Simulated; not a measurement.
# SeCs2As6, r2SCAN: a self-consistent calculation at fixed positions

Program: an electronic-structure code (development build), plane waves with its own PAW datasets. The cell is a known structure type with other elements put in, at an estimated volume, with no exact symmetry. It was generated, and needn't be a real material.

## Input

Lengths are in Å, energies in eV and positions fractional. Keys for the starting density, mixing and convergence are left out.

```yaml
crystal:
  lattice:
    - [-0.00722573, 4.83967187, 4.82294186]
    - [4.84993333, 0.00139965, 4.81431648]
    - [4.8869678, 4.86807995, -0.03563481]
  atoms:
    - { symbol: Se, position: [0.006136, 0.993017, 0.995601] }
    - { symbol: Cs, position: [0.242078, 0.265722, 0.227945] }
    - { symbol: Cs, position: [0.751472, 0.755221, 0.739508] }
    - { symbol: As, position: [0.784639, 0.217552, 0.250008] }
    - { symbol: As, position: [0.225403, 0.754995, 0.24407] }
    - { symbol: As, position: [0.243223, 0.758193, 0.762033] }
    - { symbol: As, position: [0.761333, 0.250405, 0.769235] }
    - { symbol: As, position: [0.214274, 0.217334, 0.781] }
    - { symbol: As, position: [0.760206, 0.762828, 0.246508] }
kpoints:
  mp_grid: { grid: [3, 3, 3], shift: [0.5, 0.5, 0.0] }
magnetization:
  spin_polarized: false
scf:
  occupations: { method: fermi_dirac, width: 0.044 }
  lower_state_search: "off"
hamiltonian:
  pseudopotentials: { kind: paw }
  xc: r2scan
basis:
  ecutwfc: 500
```

## Result

- Free energy: -46028.4082 eV per cell, -5114.2676 eV per atom (its zero depends on the PAW datasets)
- Energy extrapolated to zero smearing: -46028.3809 eV per cell
- Valence electrons: 124
- k-points at the start of the run: 14
- Spin: not polarised

Electrons near each atom are the smooth valence density's integral over a sphere (radii in Å: Se 1.40, Cs 1.40, As 1.40). The spheres may overlap, only waves up to 11 Å⁻¹ are summed, and the values aren't ionic charges.

| Atom | Electrons |
|---|---|
| Se 1 | 16.22 |
| Cs 2 | 6.77 |
| Cs 3 | 6.77 |
| As 4 | 13.92 |
| As 5 | 13.99 |
| As 6 | 13.98 |
| As 7 | 13.95 |
| As 8 | 14.22 |
| As 9 | 13.93 |

Long-wave Fourier components of the smooth valence density, as its integral over the cell times exp(-iG·r), in electrons:

| h k l | d, Å | Re | Im |
|---|---|---|---|
| 0 0 1 | 5.644 | 20.3 | 0.08 |
| 1 0 0 | 5.600 | 24.4 | -0.39 |
| 1 1 1 | 5.589 | 23.8 | 0.60 |
| 0 1 0 | 5.587 | 21.0 | 1.14 |
| 0 1 1 | 4.872 | 27.3 | -2.51 |
| 1 0 1 | 4.853 | 27.4 | -4.82 |
| 1 1 0 | 4.836 | 28.3 | -2.53 |
| 1 1 2 | 3.449 | -1.86 | 4.38 |
| 1 0 -1 | 3.448 | -1.35 | -2.04 |
| 0 1 -1 | 3.435 | -1.86 | -2.27 |
| 1 -1 0 | 3.428 | -1.47 | 2.23 |
| 1 2 1 | 3.417 | -1.37 | -2.93 |
| 2 1 1 | 3.416 | -0.70 | -5.76 |
| 0 1 2 | 2.949 | 10.7 | 0.56 |

This state isn't known to be the ground state.
